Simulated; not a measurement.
# Rh3Th, HSE06: a self-consistent calculation at fixed positions

Program: an electronic-structure code (development build), plane waves with its own PAW datasets. The cell matches entry 1522560 of the Crystallography Open Database, at 1.015 times its volume per atom.

## Input

Lengths are in Å, energies in eV and positions fractional. Keys for the starting density, mixing and convergence are left out.

```yaml
crystal:
  lattice:
    - [4.166785, 0.0, 0.0]
    - [0.0, 4.166785, 0.0]
    - [0.0, 0.0, 4.166785]
  atoms:
    - { symbol: Rh, position: [0.0, 0.5, 0.5] }
    - { symbol: Rh, position: [0.5, 0.0, 0.5] }
    - { symbol: Rh, position: [0.5, 0.5, 0.0] }
    - { symbol: Th, position: [0.0, 0.0, 0.0] }
kpoints:
  mp_grid: { grid: [3, 3, 3], shift: [0, 0, 0] }
magnetization:
  spin_polarized: false
scf:
  occupations: { method: fermi_dirac }
hamiltonian:
  pseudopotentials: { kind: paw }
  xc: hse06
basis:
  ecutwfc: 420
```

## Result

The hybrid ran on the mesh above. Its free energy and density were then corrected to a 4×4×4 mesh, by adding the change that a PBE run showed between the two meshes.

- Free energy: -32453.4517 eV per cell, -8113.3629 eV per atom (its zero depends on the PAW datasets)
- Valence electrons: 63
- k-points at the start of the run: 4
- Spin: not polarised

Electrons near each atom are the smooth valence density's integral over a sphere (radii in Å: Rh 1.40, Th 1.40). The spheres may overlap, only waves up to 11 Å⁻¹ are summed, and the values aren't ionic charges.

| Atom | Electrons |
|---|---|
| Rh 1 | 16.29 |
| Rh 2 | 16.29 |
| Rh 3 | 16.29 |
| Th 4 | 8.67 |

Long-wave Fourier components of the smooth valence density, as its integral over the cell times exp(-iG·r), in electrons:

| h k l | d, Å | Re | Im |
|---|---|---|---|
| 0 0 1 | 4.167 | -6.88 | 0.00 |
| 0 1 0 | 4.167 | -6.88 | 0.00 |
| 1 0 0 | 4.167 | -6.88 | 0.00 |
| 0 1 1 | 2.946 | -6.92 | 0.00 |
| 0 1 -1 | 2.946 | -6.92 | 0.00 |
| 1 0 1 | 2.946 | -6.92 | 0.00 |
| 1 0 -1 | 2.946 | -6.92 | 0.00 |
| 1 1 0 | 2.946 | -6.92 | 0.00 |
| 1 -1 0 | 2.946 | -6.92 | 0.00 |
| 1 1 1 | 2.406 | 27.9 | 0.00 |
| 1 1 -1 | 2.406 | 27.9 | 0.00 |
| 1 -1 1 | 2.406 | 27.9 | 0.00 |
| 1 -1 -1 | 2.406 | 27.9 | 0.00 |
| 0 0 2 | 2.083 | 22.5 | 0.00 |

This state isn't known to be the ground state.
